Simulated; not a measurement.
# Se6Tl4Sn2, a composed functional: a self-consistent calculation at fixed positions

Program: an electronic-structure code (development build), plane waves with its own PAW datasets. The cell is a slab in vacuum. It was generated, and needn't be a real material.

## Input

Lengths are in Å, energies in eV and positions fractional. Keys for the starting density, mixing and convergence are left out.

```yaml
crystal:
  lattice:
    - [7.72927, 0.0, 0.0]
    - [-0.822701, 12.165179, 0.0]
    - [0.0, 0.0, 19.83060819]
  atoms:
    - { symbol: Se, position: [0.022627, 0.18538, 0.49398945] }
    - { symbol: Se, position: [0.995814, 0.87338, 0.53933497] }
    - { symbol: Tl, position: [0.258651, 0.009144, 0.42950561] }
    - { symbol: Tl, position: [0.765207, 0.986573, 0.42863032] }
    - { symbol: Tl, position: [0.204374, 0.690117, 0.45323198] }
    - { symbol: Tl, position: [0.810199, 0.366221, 0.57013523] }
    - { symbol: Sn, position: [0.244135, 0.335428, 0.48520767] }
    - { symbol: Sn, position: [0.751559, 0.741235, 0.55285423] }
    - { symbol: Se, position: [0.530464, 0.200746, 0.50536507] }
    - { symbol: Se, position: [0.471044, 0.855973, 0.53590664] }
    - { symbol: Se, position: [0.281886, 0.493825, 0.57136968] }
    - { symbol: Se, position: [0.749182, 0.588658, 0.45929308] }
kpoints:
  mp_grid: { grid: [3, 2, 1], shift: [0.5, 0.0, 0.0] }
magnetization:
  spin_polarized: false
scf:
  occupations: { method: fermi_dirac, width: 0.0566 }
  lower_state_search: "off"
hamiltonian:
  pseudopotentials: { kind: paw }
  xc:
    exchange: { pbe: { weight: 1.0, kappa: 0.49, mu: 0.1851 } }
    correlation: pbe
efield:
  axis: 3
  dipole_correction: true
  amplitude: -0.066
basis:
  ecutwfc: 420
```

## Result

- Free energy: -90142.6504 eV per cell, -7511.8875 eV per atom (its zero depends on the PAW datasets)
- Energy extrapolated to zero smearing: -90142.6096 eV per cell
- Valence electrons: 176
- k-points at the start of the run: 4
- Spin: not polarised

Electrons near each atom are the smooth valence density's integral over a sphere (radii in Å: Se 1.40, Tl 1.40, Sn 1.40). The spheres may overlap, only waves up to 11 Å⁻¹ are summed, and the values aren't ionic charges.

| Atom | Electrons |
|---|---|
| Se 1 | 14.94 |
| Se 2 | 14.95 |
| Tl 3 | 11.12 |
| Tl 4 | 11.12 |
| Tl 5 | 11.11 |
| Tl 6 | 11.12 |
| Sn 7 | 12.16 |
| Sn 8 | 12.20 |
| Se 9 | 14.75 |
| Se 10 | 14.80 |
| Se 11 | 14.79 |
| Se 12 | 14.78 |

Long-wave Fourier components of the smooth valence density, as its integral over the cell times exp(-iG·r), in electrons:

| h k l | d, Å | Re | Im |
|---|---|---|---|
| 0 0 1 | 19.831 | -166 | 4.32 |
| 0 1 0 | 12.165 | 6.90 | 6.33 |
| 0 1 1 | 10.370 | -8.00 | -15.8 |
| 0 1 -1 | 10.370 | -5.66 | 5.63 |
| 0 0 2 | 9.915 | 137 | -7.98 |
| 1 0 0 | 7.712 | 5.72 | -1.67 |
| 0 1 2 | 7.686 | 9.51 | 18.7 |
| 0 1 -2 | 7.686 | 3.91 | -15.6 |
| 1 0 1 | 7.187 | -7.37 | 0.48 |
| 1 0 -1 | 7.187 | -3.11 | 3.10 |
| 1 -1 0 | 6.722 | 14.2 | 3.70 |
| 0 0 3 | 6.610 | -98.6 | 10.4 |
| 1 -1 1 | 6.366 | -19.4 | -3.05 |
| 1 -1 -1 | 6.366 | -8.68 | -3.04 |

This state isn't known to be the ground state.
